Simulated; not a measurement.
# Cu2Ag2La2, HSE06: a self-consistent calculation at fixed positions

Program: an electronic-structure code (development build), plane waves with its own PAW datasets. The cell is a known structure type with other elements put in, at an estimated volume. It was generated, and needn't be a real material.

## Input

Lengths are in Å, energies in eV and positions fractional. Keys for the starting density, mixing and convergence are left out.

```yaml
crystal:
  lattice:
    - [2.246275, 3.890662, 0.0]
    - [-2.246275, 3.890662, 0.0]
    - [0.0, 0.0, 7.78231]
  atoms:
    - { symbol: Cu, position: [0.3333, 0.3334, 0.4582] }
    - { symbol: Cu, position: [0.6666, 0.6667, 0.9582] }
    - { symbol: Ag, position: [0.3333, 0.3334, 0.0014] }
    - { symbol: Ag, position: [0.6666, 0.6667, 0.5014] }
    - { symbol: La, position: [0.0, 0.0, 0.25] }
    - { symbol: La, position: [0.0, 0.0, 0.75] }
kpoints:
  mp_grid: { grid: [3, 3, 1], shift: [0, 0, 0] }
magnetization:
  spin_polarized: false
scf:
  occupations: { method: fermi_dirac }
hamiltonian:
  pseudopotentials: { kind: paw }
  xc: hse06
basis:
  ecutwfc: 420
```

## Result

The hybrid ran on the mesh above. Its free energy and density were then corrected to a 5×5×3 mesh, by adding the change that a PBE run showed between the two meshes.

- Free energy: -40946.2557 eV per cell, -6824.3759 eV per atom (its zero depends on the PAW datasets)
- Valence electrons: 98
- k-points at the start of the run: 4
- Spin: not polarised

Electrons near each atom are the smooth valence density's integral over a sphere (radii in Å: Cu 1.40, Ag 1.40, La 1.40). The spheres may overlap, only waves up to 11 Å⁻¹ are summed, and the values aren't ionic charges.

| Atom | Electrons |
|---|---|
| Cu 1 | 18.57 |
| Cu 2 | 18.57 |
| Ag 3 | 18.24 |
| Ag 4 | 18.24 |
| La 5 | 8.14 |
| La 6 | 8.14 |

Long-wave Fourier components of the smooth valence density, as its integral over the cell times exp(-iG·r), in electrons:

| h k l | d, Å | Re | Im |
|---|---|---|---|
| 0 0 2 | 3.891 | 46.1 | 15.7 |
| 0 1 0 | 3.891 | -19.5 | 0.01 |
| 1 0 0 | 3.891 | -19.5 | -0.01 |
| 1 1 0 | 3.891 | -19.5 | 0.00 |
| 0 1 1 | 3.480 | -7.21 | 1.87 |
| 0 1 -1 | 3.480 | 7.22 | 1.87 |
| 1 0 1 | 3.480 | -7.22 | 1.87 |
| 1 0 -1 | 3.480 | 7.21 | 1.87 |
| 1 1 1 | 3.480 | 7.22 | -1.87 |
| 1 1 -1 | 3.480 | -7.22 | -1.87 |
| 0 1 2 | 2.751 | -30.6 | -6.83 |
| 0 1 -2 | 2.751 | -30.6 | 6.84 |
| 1 0 2 | 2.751 | -30.6 | -6.84 |
| 1 0 -2 | 2.751 | -30.6 | 6.83 |

This state isn't known to be the ground state.
